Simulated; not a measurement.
# Cr2O2Cl2, PBE: a self-consistent calculation at fixed positions

Program: an electronic-structure code (development build), plane waves with its own PAW datasets. The cell is a known structure type with other elements put in, then strained and with its atoms displaced. It was generated, and needn't be a real material.

## Input

Lengths are in Å, energies in eV and positions fractional. Keys for the starting density, mixing and convergence are left out.

```yaml
crystal:
  lattice:
    - [3.570733, 0.04176, -0.02031]
    - [0.041644, 3.550689, -0.014132]
    - [-0.043033, -0.030025, 7.406628]
  atoms:
    - { symbol: Cr, position: [0.987144, 0.48182, 0.076599] }
    - { symbol: Cr, position: [0.48363, 0.005756, 0.927165] }
    - { symbol: O, position: [0.992375, 0.95689, 0.951363] }
    - { symbol: O, position: [0.486495, 0.495225, 0.044253] }
    - { symbol: Cl, position: [0.011907, 0.022241, 0.296341] }
    - { symbol: Cl, position: [0.468712, 0.50132, 0.694302] }
kpoints:
  mp_grid: { grid: [5, 5, 3], shift: [0.5, 0.5, 0.5] }
magnetization:
  spin_polarized: false
scf:
  occupations: { method: fermi_dirac }
  lower_state_search: "off"
hamiltonian:
  pseudopotentials: { kind: paw }
  xc: pbe
basis:
  ecutwfc: 420
```

## Result

- Free energy: -10050.0872 eV per cell, -1675.0145 eV per atom (its zero depends on the PAW datasets)
- Energy extrapolated to zero smearing: -10049.9796 eV per cell
- Valence electrons: 54
- k-points at the start of the run: 38
- Spin: not polarised

Electrons near each atom are the smooth valence density's integral over a sphere (radii in Å: Cr 1.40, O 0.95, Cl 1.28). The spheres may overlap, only waves up to 11 Å⁻¹ are summed, and the values aren't ionic charges.

| Atom | Electrons |
|---|---|
| Cr 1 | 14.64 |
| Cr 2 | 14.60 |
| O 3 | 5.87 |
| O 4 | 5.88 |
| Cl 5 | 6.23 |
| Cl 6 | 6.19 |

Long-wave Fourier components of the smooth valence density, as its integral over the cell times exp(-iG·r), in electrons:

| h k l | d, Å | Re | Im |
|---|---|---|---|
| 0 0 1 | 7.406 | 29.8 | -0.22 |
| 0 0 2 | 3.703 | 13.3 | -0.51 |
| 1 0 0 | 3.570 | 0.13 | -1.55 |
| 0 1 0 | 3.550 | -0.17 | -0.99 |
| 1 0 -1 | 3.230 | -0.96 | 13.2 |
| 0 1 -1 | 3.211 | 1.51 | -4.21 |
| 1 0 1 | 3.202 | 1.14 | -13.2 |
| 0 1 1 | 3.191 | -1.14 | 3.96 |
| 1 0 -2 | 2.585 | -1.38 | 6.34 |
| 0 1 -2 | 2.573 | 0.95 | -20.6 |
| 1 0 2 | 2.556 | 0.09 | -5.72 |
| 0 1 2 | 2.553 | -1.06 | 21.1 |
| 1 1 0 | 2.547 | -3.60 | -0.55 |
| 1 -1 0 | 2.488 | -3.62 | -0.83 |

This state isn't known to be the ground state.
